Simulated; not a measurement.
# La2S2O2Ag2, ωPBEh: a self-consistent calculation at fixed positions

Program: an electronic-structure code (development build), plane waves with its own PAW datasets. The cell is strained, with displaced atoms. It was generated, and needn't be a real material.

## Input

Lengths are in Å, energies in eV and positions fractional. Keys for the starting density, mixing and convergence are left out.

```yaml
crystal:
  lattice:
    - [3.959659, -0.03815, 0.048728]
    - [-0.03815, 3.919991, 0.002868]
    - [0.108587, 0.006391, 8.873288]
  atoms:
    - { symbol: La, position: [0.250323, 0.241899, 0.134177] }
    - { symbol: La, position: [0.753485, 0.738929, 0.864974] }
    - { symbol: S, position: [0.249223, 0.263093, 0.693779] }
    - { symbol: S, position: [0.753173, 0.752616, 0.303638] }
    - { symbol: O, position: [0.754989, 0.259443, 0.999924] }
    - { symbol: O, position: [0.252044, 0.751805, 0.001169] }
    - { symbol: Ag, position: [0.746085, 0.248728, 0.502836] }
    - { symbol: Ag, position: [0.251558, 0.757564, 0.501306] }
kpoints:
  mp_grid: { grid: [3, 3, 1], shift: [0, 0, 0] }
magnetization:
  spin_polarized: false
scf:
  occupations: { method: cold, width: 0.0137 }
hamiltonian:
  pseudopotentials: { kind: paw }
  xc: wpbeh
total_charge: -2
basis:
  ecutwfc: 420
```

## Result

The hybrid ran on the mesh above. Its free energy and density were then corrected to a 5×5×2 mesh, by adding the change that a PBE run showed between the two meshes.

- Free energy: -30605.2216 eV per cell, -3825.6527 eV per atom (its zero depends on the PAW datasets)
- Valence electrons: 86
- k-points at the start of the run: 5
- Spin: not polarised

Electrons near each atom are the smooth valence density's integral over a sphere (radii in Å: La 1.40, S 1.32, O 0.95, Ag 1.40). The spheres may overlap, only waves up to 11 Å⁻¹ are summed, and the values aren't ionic charges.

| Atom | Electrons |
|---|---|
| La 1 | 8.50 |
| La 2 | 8.50 |
| S 3 | 5.59 |
| S 4 | 5.57 |
| O 5 | 5.88 |
| O 6 | 5.88 |
| Ag 7 | 18.36 |
| Ag 8 | 18.36 |

Long-wave Fourier components of the smooth valence density, as its integral over the cell times exp(-iG·r), in electrons:

| h k l | d, Å | Re | Im |
|---|---|---|---|
| 0 0 1 | 8.871 | -15.4 | 0.43 |
| 0 0 2 | 4.436 | 33.8 | -1.00 |
| 1 0 0 | 3.958 | -0.17 | 0.01 |
| 0 1 0 | 3.919 | 0.22 | 0.03 |
| 1 0 1 | 3.648 | -0.97 | 0.07 |
| 0 1 1 | 3.587 | -2.17 | -0.76 |
| 0 1 -1 | 3.583 | 0.12 | 0.83 |
| 1 0 -1 | 3.582 | 2.07 | -0.01 |
| 1 0 2 | 2.990 | -11.5 | 0.03 |
| 0 0 3 | 2.957 | -18.0 | 0.94 |
| 0 1 2 | 2.940 | -10.4 | -0.42 |
| 0 1 -2 | 2.934 | 11.7 | 0.21 |
| 1 0 -2 | 2.918 | 10.2 | -0.23 |
| 1 -1 0 | 2.812 | -20.9 | -1.09 |

This state isn't known to be the ground state.
